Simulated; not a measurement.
# RbScSe2, PBE: a self-consistent calculation at fixed positions

Program: an electronic-structure code (development build), plane waves with its own PAW datasets. The cell is a known structure type with other elements put in, then strained and with its atoms displaced. It was generated, and needn't be a real material.

## Input

Lengths are in Å, energies in eV and positions fractional. Keys for the starting density, mixing and convergence are left out.

```yaml
crystal:
  lattice:
    - [1.908798, 3.269242, -0.03551]
    - [-2.055907, 3.354175, -0.012589]
    - [0.003839, -2.262562, 7.691972]
  atoms:
    - { symbol: Rb, position: [0.007844, 0.025605, 0.012516] }
    - { symbol: Sc, position: [0.426479, 0.586703, 0.481202] }
    - { symbol: Se, position: [0.226981, 0.243729, 0.67067] }
    - { symbol: Se, position: [0.755138, 0.808485, 0.293298] }
kpoints:
  mp_grid: { grid: [6, 5, 3], shift: [0.5, 0.0, 0.5] }
magnetization:
  spin_polarized: false
scf:
  occupations: { method: fermi_dirac }
  lower_state_search: "off"
hamiltonian:
  pseudopotentials: { kind: paw }
  xc: pbe
basis:
  ecutwfc: 420
```

## Result

- Free energy: -16347.1554 eV per cell, -4086.7888 eV per atom (its zero depends on the PAW datasets)
- Energy extrapolated to zero smearing: -16347.1553 eV per cell
- Valence electrons: 52
- k-points at the start of the run: 45
- Spin: not polarised

Electrons near each atom are the smooth valence density's integral over a sphere (radii in Å: Rb 1.40, Sc 1.40, Se 1.40). The spheres may overlap, only waves up to 11 Å⁻¹ are summed, and the values aren't ionic charges.

| Atom | Electrons |
|---|---|
| Rb 1 | 7.52 |
| Sc 2 | 9.64 |
| Se 3 | 15.15 |
| Se 4 | 15.24 |

Long-wave Fourier components of the smooth valence density, as its integral over the cell times exp(-iG·r), in electrons:

| h k l | d, Å | Re | Im |
|---|---|---|---|
| 0 0 1 | 7.675 | -13.3 | -3.03 |
| 0 0 2 | 3.837 | -5.05 | -3.16 |
| 0 1 0 | 3.429 | 3.62 | 2.08 |
| 0 1 -1 | 3.317 | -12.0 | 1.67 |
| 1 0 0 | 3.293 | 0.69 | -3.12 |
| 1 1 -1 | 3.282 | 0.12 | 0.24 |
| 1 0 -1 | 3.219 | -11.1 | 3.67 |
| 1 1 0 | 3.168 | -10.7 | 0.86 |
| 0 1 1 | 2.974 | 27.8 | -4.47 |
| 1 1 -2 | 2.887 | 27.7 | -8.36 |
| 1 0 1 | 2.864 | 27.6 | 6.00 |
| 0 1 -2 | 2.766 | 9.85 | -0.11 |
| 1 0 -2 | 2.724 | 10.7 | -3.16 |
| 1 1 1 | 2.669 | 10.3 | -1.11 |

This state isn't known to be the ground state.
